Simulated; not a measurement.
# N2C2H8, PBE0: a self-consistent calculation at fixed positions

Program: an electronic-structure code (development build), plane waves with its own PAW datasets. The system is an isolated atom, molecule or cluster in a periodic box.

## Input

Lengths are in Å, energies in eV and positions fractional. Keys for the starting density, mixing and convergence are left out.

```yaml
crystal:
  lattice:
    - [13.455639, 0.0, 0.0]
    - [0.0, 13.471992, 0.0]
    - [0.0, 0.0, 15.602764]
  atoms:
    - { symbol: "N", position: [0.544810387, 0.560816951, 0.52488525] }
    - { symbol: C, position: [0.469453157, 0.539408152, 0.584980802] }
    - { symbol: "N", position: [0.501611198, 0.556204203, 0.44065874] }
    - { symbol: C, position: [0.477957492, 0.44689458, 0.421020523] }
    - { symbol: H, position: [0.594559187, 0.50574831, 0.529678778] }
    - { symbol: H, position: [0.449378989, 0.46095183, 0.589213391] }
    - { symbol: H, position: [0.493941715, 0.558080802, 0.650352648] }
    - { symbol: H, position: [0.405440813, 0.577394279, 0.572297525] }
    - { symbol: H, position: [0.433846293, 0.59505135, 0.439303521] }
    - { symbol: H, position: [0.41740163, 0.423460111, 0.451256882] }
    - { symbol: H, position: [0.464372054, 0.441241765, 0.349647352] }
    - { symbol: H, position: [0.543499805, 0.40494865, 0.436052768] }
kpoints:
  mp_grid: { grid: [1, 1, 1], shift: [0, 0, 0] }
magnetization:
  spin_polarized: false
scf:
  occupations: { method: gaussian, width: 0.0802 }
hamiltonian:
  pseudopotentials: { kind: paw }
  xc: pbe0
basis:
  ecutwfc: 420
```

## Result

- Free energy: -1397.0981 eV per cell, -116.4248 eV per atom (its zero depends on the PAW datasets)
- Valence electrons: 26
- k-points at the start of the run: 1
- Spin: not polarised

Electrons near each atom are the smooth valence density's integral over a sphere (radii in Å: N 1.02, C 1.06, H 0.66). The spheres may overlap, only waves up to 11 Å⁻¹ are summed, and the values aren't ionic charges.

| Atom | Electrons |
|---|---|
| N 1 | 5.60 |
| C 2 | 4.91 |
| N 3 | 5.40 |
| C 4 | 4.68 |
| H 5 | 1.01 |
| H 6 | 0.89 |
| H 7 | 0.87 |
| H 8 | 0.98 |
| H 9 | 0.91 |
| H 10 | 1.02 |
| H 11 | 0.83 |
| H 12 | 0.90 |

Long-wave Fourier components of the smooth valence density, as its integral over the cell times exp(-iG·r), in electrons:

| h k l | d, Å | Re | Im |
|---|---|---|---|
| 0 0 1 | 15.603 | -22.9 | -0.85 |
| 0 1 0 | 13.472 | -23.6 | 3.15 |
| 1 0 0 | 13.456 | -24.5 | -0.91 |
| 0 1 1 | 10.197 | 19.3 | -2.34 |
| 0 1 -1 | 10.197 | 22.3 | -3.63 |
| 1 0 1 | 10.190 | 21.4 | 1.46 |
| 1 0 -1 | 10.190 | 21.5 | -0.37 |
| 1 1 0 | 9.520 | 21.8 | -2.14 |
| 1 -1 0 | 9.520 | 22.7 | 3.79 |
| 1 1 1 | 8.127 | -17.7 | 1.80 |
| 1 1 -1 | 8.127 | -20.6 | 2.85 |
| 1 -1 1 | 8.127 | -21.3 | -4.18 |
| 1 -1 -1 | 8.127 | -18.6 | -2.40 |
| 0 0 2 | 7.801 | 15.0 | 1.59 |

This state isn't known to be the ground state.
